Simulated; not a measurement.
# Si4Co4Tb2, a composed functional: a self-consistent calculation at fixed positions

Program: an electronic-structure code (development build), plane waves with its own PAW datasets. The cell is strained, with displaced atoms. It was generated, and needn't be a real material.

## Input

Lengths are in Å, energies in eV and positions fractional. Keys for the starting density, mixing and convergence are left out.

```yaml
crystal:
  lattice:
    - [0.024045, 7.608094, -0.022162]
    - [3.813191, 0.012022, 0.006346]
    - [1.904653, 1.921923, -4.811376]
  atoms:
    - { symbol: Si, position: [0.185016, 0.387706, 0.23994] }
    - { symbol: Si, position: [0.685749, 0.392647, 0.246072] }
    - { symbol: Si, position: [0.308987, 0.618248, 0.762307] }
    - { symbol: Si, position: [0.805298, 0.621545, 0.765435] }
    - { symbol: Co, position: [0.373693, 0.267329, 0.503275] }
    - { symbol: Co, position: [0.874821, 0.253106, 0.501413] }
    - { symbol: Co, position: [0.13198, 0.746203, 0.491549] }
    - { symbol: Co, position: [0.622784, 0.757676, 0.499065] }
    - { symbol: Tb, position: [0.001975, 0.985283, 0.01121] }
    - { symbol: Tb, position: [0.508278, 0.011888, 0.990204] }
kpoints:
  mp_grid: { grid: [3, 5, 4], shift: [0.0, 0.5, 0.0] }
magnetization:
  spin_polarized: false
scf:
  occupations: { method: fermi_dirac }
  lower_state_search: "off"
hamiltonian:
  pseudopotentials: { kind: paw }
  xc: { exchange: { pbe: 0.89, rpw86: 0.11 }, correlation: vwn5 }
basis:
  ecutwfc: 420
```

## Result

- Free energy: -43287.9711 eV per cell, -4328.7971 eV per atom (its zero depends on the PAW datasets)
- Energy extrapolated to zero smearing: -43287.5357 eV per cell
- Valence electrons: 122
- k-points at the start of the run: 31
- Spin: not polarised

Electrons near each atom are the smooth valence density's integral over a sphere (radii in Å: Si 1.40, Co 1.39, Tb 1.40). The spheres may overlap, only waves up to 11 Å⁻¹ are summed, and the values aren't ionic charges.

| Atom | Electrons |
|---|---|
| Si 1 | 4.09 |
| Si 2 | 4.07 |
| Si 3 | 4.07 |
| Si 4 | 3.97 |
| Co 5 | 17.27 |
| Co 6 | 17.25 |
| Co 7 | 17.23 |
| Co 8 | 17.29 |
| Tb 9 | 17.10 |
| Tb 10 | 17.10 |

Long-wave Fourier components of the smooth valence density, as its integral over the cell times exp(-iG·r), in electrons:

| h k l | d, Å | Re | Im |
|---|---|---|---|
| 1 0 0 | 7.061 | -0.62 | -0.02 |
| 1 0 1 | 4.917 | 0.15 | -1.47 |
| 0 0 1 | 4.809 | -29.0 | -0.60 |
| 0 1 0 | 3.549 | 19.7 | 0.47 |
| 2 0 1 | 3.544 | 21.1 | -1.98 |
| 0 1 1 | 3.541 | 24.2 | 0.32 |
| 2 0 0 | 3.530 | 20.2 | -1.89 |
| 1 0 -1 | 3.425 | 0.97 | 3.37 |
| 1 1 1 | 3.365 | -0.48 | -0.41 |
| 1 -1 0 | 3.352 | -0.34 | 0.62 |
| 1 1 0 | 3.016 | 0.70 | 3.22 |
| 1 -1 -1 | 2.997 | 0.71 | -2.66 |
| 2 1 1 | 2.702 | -23.2 | 0.68 |
| 2 -1 0 | 2.685 | -23.2 | -2.61 |

This state isn't known to be the ground state.
